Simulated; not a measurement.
# Ba2Zn2F8, r2SCAN: a self-consistent calculation at fixed positions

Program: an electronic-structure code (development build), plane waves with its own PAW datasets. The cell is a slab in vacuum. It was generated, and needn't be a real material.

## Input

Lengths are in Å, energies in eV and positions fractional. Keys for the starting density, mixing and convergence are left out.

```yaml
crystal:
  lattice:
    - [4.408789, 0.0, 0.0]
    - [2.289157, 7.210728, 0.0]
    - [0.0, 0.0, 22.10320893]
  atoms:
    - { symbol: Ba, position: [0.852738, 0.286059, 0.4675438] }
    - { symbol: Ba, position: [0.156995, 0.690169, 0.61544045] }
    - { symbol: Zn, position: [0.478126, 0.135144, 0.60820413] }
    - { symbol: Zn, position: [0.585251, 0.812873, 0.46150103] }
    - { symbol: F, position: [0.323523, 0.408205, 0.54451593] }
    - { symbol: F, position: [0.689198, 0.598575, 0.40677659] }
    - { symbol: F, position: [0.369706, 0.287889, 0.39571363] }
    - { symbol: F, position: [0.660312, 0.653377, 0.5403764] }
    - { symbol: F, position: [0.489298, 0.046224, 0.51273353] }
    - { symbol: F, position: [0.575307, 0.931905, 0.38455955] }
    - { symbol: F, position: [0.899171, 0.116633, 0.59959038] }
    - { symbol: F, position: [0.075007, 0.849154, 0.46084055] }
kpoints:
  mp_grid: { grid: [4, 3, 1], shift: [0.0, 0.0, 0.0] }
magnetization:
  spin_polarized: false
scf:
  occupations: { method: fermi_dirac }
  lower_state_search: "off"
hamiltonian:
  pseudopotentials: { kind: paw }
  xc: r2scan
efield:
  axis: 3
  dipole_correction: true
  amplitude: 0.162
basis:
  ecutwfc: 500
```

## Result

- Free energy: -25064.1362 eV per cell, -2088.6780 eV per atom (its zero depends on the PAW datasets)
- Energy extrapolated to zero smearing: -25064.0001 eV per cell
- Valence electrons: 100
- k-points at the start of the run: 7
- Spin: not polarised

Electrons near each atom are the smooth valence density's integral over a sphere (radii in Å: Ba 1.40, Zn 1.40, F 0.96). The spheres may overlap, only waves up to 11 Å⁻¹ are summed, and the values aren't ionic charges.

| Atom | Electrons |
|---|---|
| Ba 1 | 7.27 |
| Ba 2 | 7.26 |
| Zn 3 | 11.20 |
| Zn 4 | 11.43 |
| F 5 | 6.68 |
| F 6 | 6.63 |
| F 7 | 6.55 |
| F 8 | 6.70 |
| F 9 | 6.71 |
| F 10 | 6.52 |
| F 11 | 6.71 |
| F 12 | 6.67 |

Long-wave Fourier components of the smooth valence density, as its integral over the cell times exp(-iG·r), in electrons:

| h k l | d, Å | Re | Im |
|---|---|---|---|
| 0 0 1 | 22.103 | -87.0 | 2.65 |
| 0 0 2 | 11.052 | 54.3 | -2.55 |
| 0 0 3 | 7.368 | -16.6 | -0.64 |
| 0 1 0 | 7.211 | 12.0 | 2.36 |
| 0 1 1 | 6.855 | -4.46 | -0.89 |
| 0 1 -1 | 6.855 | -15.2 | -5.17 |
| 0 1 2 | 6.039 | -5.07 | 2.09 |
| 0 1 -2 | 6.039 | 14.2 | 7.62 |
| 0 0 4 | 5.526 | -11.2 | 4.89 |
| 0 1 3 | 5.153 | 12.7 | -6.27 |
| 0 1 -3 | 5.153 | -11.0 | -8.15 |
| 0 0 5 | 4.421 | 21.4 | -7.73 |
| 0 1 4 | 4.386 | -14.8 | 12.3 |
| 0 1 -4 | 4.386 | 7.82 | 5.51 |

This state isn't known to be the ground state.
